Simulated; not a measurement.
# NbCdCl3, ωPBEh: a self-consistent calculation at fixed positions

Program: an electronic-structure code (development build), plane waves with its own PAW datasets. The cell is a known structure type with other elements put in, at an estimated volume. It was generated, and needn't be a real material.

## Input

Lengths are in Å, energies in eV and positions fractional. Keys for the starting density, mixing and convergence are left out.

```yaml
crystal:
  lattice:
    - [4.764103, 0.0, 0.0]
    - [0.0, 4.764103, 0.0]
    - [0.0, 0.0, 4.764103]
  atoms:
    - { symbol: Nb, position: [0.0, 0.0, 0.0], spin: 1.0 }
    - { symbol: Cd, position: [0.5, 0.5, 0.5] }
    - { symbol: Cl, position: [0.0, 0.5, 0.5] }
    - { symbol: Cl, position: [0.5, 0.0, 0.5] }
    - { symbol: Cl, position: [0.5, 0.5, 0.0] }
kpoints:
  mp_grid: { grid: [2, 2, 2], shift: [0, 0, 0] }
magnetization:
  spin_polarized: true
scf:
  occupations: { method: fermi_dirac, width: 0.0565 }
hamiltonian:
  pseudopotentials: { kind: paw }
  xc: wpbeh
basis:
  ecutwfc: 420
```

## Result

The hybrid ran on the mesh above. Its free energy and density were then corrected to a 4×4×4 mesh, by adding the change that a PBE run showed between the two meshes.

- Free energy: -16049.9205 eV per cell, -3209.9841 eV per atom (its zero depends on the PAW datasets)
- Valence electrons: 54
- Spin: collinear
- Total spin moment of the cell: about 4.2 μB

Electrons near each atom are the smooth valence density's integral over a sphere (radii in Å: Nb 1.40, Cd 1.40, Cl 1.28). The spheres may overlap, only waves up to 11 Å⁻¹ are summed, and the values aren't ionic charges. The spin moments are the program's own, from other spheres that don't overlap.

| Atom | Electrons | Spin moment, μB |
|---|---|---|
| Nb 1 | 11.07 | 3.19 |
| Cd 2 | 19.10 | 0.01 |
| Cl 3 | 6.38 | 0.03 |
| Cl 4 | 6.38 | 0.01 |
| Cl 5 | 6.38 | 0.01 |

Long-wave Fourier components of the smooth valence density, as its integral over the cell times exp(-iG·r), in electrons:

| h k l | d, Å | Re | Im |
|---|---|---|---|
| 0 0 1 | 4.764 | -12.3 | 0.00 |
| 0 1 0 | 4.764 | -12.3 | 0.00 |
| 1 0 0 | 4.764 | -12.3 | 0.00 |
| 0 1 1 | 3.369 | 17.9 | 0.00 |
| 0 1 -1 | 3.369 | 18.1 | 0.00 |
| 1 0 1 | 3.369 | 17.9 | 0.00 |
| 1 0 -1 | 3.369 | 18.0 | 0.00 |
| 1 1 0 | 3.369 | 18.0 | 0.00 |
| 1 -1 0 | 3.369 | 17.9 | 0.00 |
| 1 1 1 | 2.751 | 2.84 | 0.00 |
| 1 1 -1 | 2.751 | 3.01 | 0.00 |
| 1 -1 1 | 2.751 | 2.86 | 0.00 |
| 1 -1 -1 | 2.751 | 2.84 | 0.00 |
| 0 0 2 | 2.382 | 23.5 | 0.00 |

This state isn't known to be the ground state.
